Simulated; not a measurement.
# O4Zr2, revPBE: a self-consistent calculation at fixed positions

Program: an electronic-structure code (development build), plane waves with its own PAW datasets. The cell matches entry 1525705 of the Crystallography Open Database, at 1.000 times its volume per atom.

## Input

Lengths are in Å, energies in eV and positions fractional. Keys for the starting density, mixing and convergence are left out.

```yaml
crystal:
  lattice:
    - [3.5781, 0.0, 0.0]
    - [0.0, 3.5781, 0.0]
    - [0.0, 0.0, 5.1623]
  atoms:
    - { symbol: O, position: [0.0, 0.5, 0.0484] }
    - { symbol: O, position: [0.0, 0.5, 0.5484] }
    - { symbol: O, position: [0.5, 0.0, 0.4516] }
    - { symbol: O, position: [0.5, 0.0, 0.9516] }
    - { symbol: Zr, position: [0.0, 0.0, 0.0] }
    - { symbol: Zr, position: [0.5, 0.5, 0.5] }
kpoints:
  mp_grid: { grid: [5, 5, 4], shift: [0.5, 0.5, 0.5] }
magnetization:
  spin_polarized: false
scf:
  occupations: { method: gaussian, width: 0.0376 }
  lower_state_search: "off"
hamiltonian:
  pseudopotentials: { kind: paw }
  xc: revpbe
basis:
  ecutwfc: 420
```

## Result

- Free energy: -10652.3394 eV per cell, -1775.3899 eV per atom (its zero depends on the PAW datasets)
- Energy extrapolated to zero smearing: -10652.3394 eV per cell
- Valence electrons: 48
- k-points at the start of the run: 12
- Spin: not polarised

Electrons near each atom are the smooth valence density's integral over a sphere (radii in Å: O 0.95, Zr 1.40). The spheres may overlap, only waves up to 11 Å⁻¹ are summed, and the values aren't ionic charges.

| Atom | Electrons |
|---|---|
| O 1 | 6.04 |
| O 2 | 6.04 |
| O 3 | 6.04 |
| O 4 | 6.04 |
| Zr 5 | 12.04 |
| Zr 6 | 12.04 |

Long-wave Fourier components of the smooth valence density, as its integral over the cell times exp(-iG·r), in electrons:

| h k l | d, Å | Re | Im |
|---|---|---|---|
| 0 1 1 | 2.941 | 11.6 | 0.00 |
| 0 1 -1 | 2.941 | 11.6 | 0.00 |
| 1 0 1 | 2.941 | 11.6 | 0.00 |
| 1 0 -1 | 2.941 | 11.6 | 0.00 |
| 0 0 2 | 2.581 | 23.9 | 0.00 |
| 1 1 0 | 2.530 | -6.67 | 0.00 |
| 1 -1 0 | 2.530 | -6.67 | 0.00 |
| 0 1 2 | 2.093 | 0.00 | 7.59 |
| 0 1 -2 | 2.093 | 0.00 | -7.59 |
| 1 0 2 | 2.093 | 0.00 | -7.59 |
| 1 0 -2 | 2.093 | 0.00 | 7.59 |
| 1 1 2 | 1.807 | -3.49 | 0.00 |
| 1 1 -2 | 1.807 | -3.49 | 0.00 |
| 1 -1 2 | 1.807 | -3.49 | 0.00 |

This state isn't known to be the ground state.
